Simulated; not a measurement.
# Ga4F12, a composed functional: a self-consistent calculation at fixed positions

Program: an electronic-structure code (development build), plane waves with its own PAW datasets. The cell is a slab in vacuum. It was generated, and needn't be a real material.

## Input

Lengths are in Å, energies in eV and positions fractional. Keys for the starting density, mixing and convergence are left out.

```yaml
crystal:
  lattice:
    - [5.042899, 0.0, 0.0]
    - [2.701423, 4.450896, 0.0]
    - [0.0, 0.0, 24.41723341]
  atoms:
    - { symbol: Ga, position: [0.363518, 0.266199, 0.48786775] }
    - { symbol: Ga, position: [0.751324, 0.526349, 0.65188521] }
    - { symbol: Ga, position: [0.666042, 0.614494, 0.40335143] }
    - { symbol: Ga, position: [0.061835, 0.891955, 0.57259779] }
    - { symbol: F, position: [0.098185, 0.375763, 0.43139963] }
    - { symbol: F, position: [0.473846, 0.691241, 0.59795702] }
    - { symbol: F, position: [0.711561, 0.286274, 0.35993916] }
    - { symbol: F, position: [0.115767, 0.568729, 0.52280047] }
    - { symbol: F, position: [0.560151, 0.452488, 0.46919734] }
    - { symbol: F, position: [0.943353, 0.772568, 0.6296751] }
    - { symbol: F, position: [0.258082, 0.834978, 0.38059108] }
    - { symbol: F, position: [0.620931, 0.11552, 0.55178128] }
    - { symbol: F, position: [0.632546, 0.944503, 0.44977199] }
    - { symbol: F, position: [0.01807, 0.1862, 0.60993615] }
    - { symbol: F, position: [0.777637, 0.771661, 0.34811479] }
    - { symbol: F, position: [0.15913, 0.061623, 0.51284461] }
kpoints:
  mp_grid: { grid: [4, 4, 1], shift: [0.0, 0.5, 0.0] }
magnetization:
  spin_polarized: false
scf:
  occupations: { method: methfessel_paxton, width: 0.2154 }
  lower_state_search: "off"
hamiltonian:
  pseudopotentials: { kind: paw }
  xc: { exchange: { pbe: 0.56, rpw86: 0.44 }, correlation: pbe }
efield:
  axis: 3
  dipole_correction: true
basis:
  ecutwfc: 420
```

## Result

- Free energy: -24920.1762 eV per cell, -1557.5110 eV per atom (its zero depends on the PAW datasets)
- Energy extrapolated to zero smearing: -24920.1614 eV per cell
- Valence electrons: 136
- k-points at the start of the run: 8
- Spin: not polarised

Electrons near each atom are the smooth valence density's integral over a sphere (radii in Å: Ga 1.40, F 0.96). The spheres may overlap, only waves up to 11 Å⁻¹ are summed, and the values aren't ionic charges.

| Atom | Electrons |
|---|---|
| Ga 1 | 14.75 |
| Ga 2 | 12.44 |
| Ga 3 | 13.01 |
| Ga 4 | 13.92 |
| F 5 | 6.78 |
| F 6 | 6.79 |
| F 7 | 6.49 |
| F 8 | 6.87 |
| F 9 | 6.80 |
| F 10 | 6.79 |
| F 11 | 6.54 |
| F 12 | 6.76 |
| F 13 | 6.79 |
| F 14 | 6.85 |
| F 15 | 6.54 |
| F 16 | 6.76 |

Long-wave Fourier components of the smooth valence density, as its integral over the cell times exp(-iG·r), in electrons:

| h k l | d, Å | Re | Im |
|---|---|---|---|
| 0 0 1 | 24.417 | -112 | 2.82 |
| 0 0 2 | 12.209 | 55.8 | -3.37 |
| 0 0 3 | 8.139 | -0.71 | 1.54 |
| 0 0 4 | 6.104 | -25.7 | 0.93 |
| 0 0 5 | 4.883 | 19.6 | -2.37 |
| 1 1 0 | 4.463 | 0.77 | -9.47 |
| 0 1 0 | 4.451 | -7.16 | 8.46 |
| 1 1 1 | 4.390 | 1.79 | 9.21 |
| 1 1 -1 | 4.390 | -1.65 | -2.33 |
| 0 1 1 | 4.379 | 1.50 | -1.71 |
| 0 1 -1 | 4.379 | 5.05 | -3.93 |
| 1 0 0 | 4.311 | 1.44 | 12.2 |
| 1 0 1 | 4.245 | 3.03 | 9.55 |
| 1 0 -1 | 4.245 | -1.91 | -15.7 |

This state isn't known to be the ground state.
